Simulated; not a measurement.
# Cu2O4Ca4Br4, PBE: a self-consistent calculation at fixed positions

Program: an electronic-structure code (development build), plane waves with its own PAW datasets. The cell is a slab in vacuum. It was generated, and needn't be a real material.

## Input

Lengths are in Å, energies in eV and positions fractional. Keys for the starting density, mixing and convergence are left out.

```yaml
crystal:
  lattice:
    - [5.376009, 0.0, 0.0]
    - [0.017667, -8.887128, 0.0]
    - [0.0, 0.0, 15.942094]
  atoms:
    - { symbol: Cu, position: [0.369421, 0.0834, 0.111804] }
    - { symbol: Cu, position: [0.826225, 0.165536, 0.288881] }
    - { symbol: O, position: [0.632351, 0.031899, 0.036049] }
    - { symbol: O, position: [0.101546, 0.108634, 0.194716] }
    - { symbol: O, position: [0.127512, 0.019514, 0.029137] }
    - { symbol: O, position: [0.602639, 0.119931, 0.199964] }
    - { symbol: Ca, position: [0.86239, 0.226453, 0.092896] }
    - { symbol: Ca, position: [0.331443, 0.32679, 0.254859] }
    - { symbol: Ca, position: [0.876493, 0.89395, 0.146331] }
    - { symbol: Ca, position: [0.344191, 0.001344, 0.312572] }
    - { symbol: Br, position: [0.849368, 0.665189, 0.008302] }
    - { symbol: Br, position: [0.342321, 0.758338, 0.169014] }
    - { symbol: Br, position: [0.357887, 0.381533, 0.055699] }
    - { symbol: Br, position: [0.835524, 0.466933, 0.228323] }
kpoints:
  mp_grid: { grid: [4, 2, 1], shift: [0.0, 0.5, 0.0] }
magnetization:
  spin_polarized: false
scf:
  occupations: { method: fermi_dirac }
  lower_state_search: "off"
hamiltonian:
  pseudopotentials: { kind: paw }
  xc: pbe
basis:
  ecutwfc: 420
```

## Result

- Free energy: -33926.1311 eV per cell, -2423.2951 eV per atom (its zero depends on the PAW datasets)
- Energy extrapolated to zero smearing: -33925.9315 eV per cell
- Valence electrons: 130
- k-points at the start of the run: 4
- Spin: not polarised

Electrons near each atom are the smooth valence density's integral over a sphere (radii in Å: Cu 1.40, O 0.95, Ca 1.40, Br 1.40). The spheres may overlap, only waves up to 11 Å⁻¹ are summed, and the values aren't ionic charges.

| Atom | Electrons |
|---|---|
| Cu 1 | 19.20 |
| Cu 2 | 18.58 |
| O 3 | 5.44 |
| O 4 | 5.65 |
| O 5 | 5.38 |
| O 6 | 5.68 |
| Ca 7 | 8.56 |
| Ca 8 | 8.42 |
| Ca 9 | 8.47 |
| Ca 10 | 8.38 |
| Br 11 | 5.91 |
| Br 12 | 6.08 |
| Br 13 | 6.02 |
| Br 14 | 6.08 |

Long-wave Fourier components of the smooth valence density, as its integral over the cell times exp(-iG·r), in electrons:

| h k l | d, Å | Re | Im |
|---|---|---|---|
| 0 0 1 | 15.942 | 53.1 | -90.8 |
| 0 1 0 | 8.887 | 45.0 | -39.8 |
| 0 0 2 | 7.971 | -23.8 | -42.7 |
| 0 1 1 | 7.763 | -16.2 | -39.1 |
| 0 1 -1 | 7.763 | 52.0 | 25.8 |
| 0 1 2 | 5.934 | -12.2 | 1.12 |
| 0 1 -2 | 5.934 | 0.32 | 37.0 |
| 1 0 0 | 5.376 | -1.38 | 1.59 |
| 0 0 3 | 5.314 | 2.11 | -2.10 |
| 1 0 1 | 5.094 | -0.91 | -2.48 |
| 1 0 -1 | 5.094 | -3.95 | -5.01 |
| 1 1 0 | 4.604 | -1.92 | -2.27 |
| 1 -1 0 | 4.596 | -7.82 | -7.31 |
| 0 1 3 | 4.561 | 4.47 | -18.6 |

This state isn't known to be the ground state.
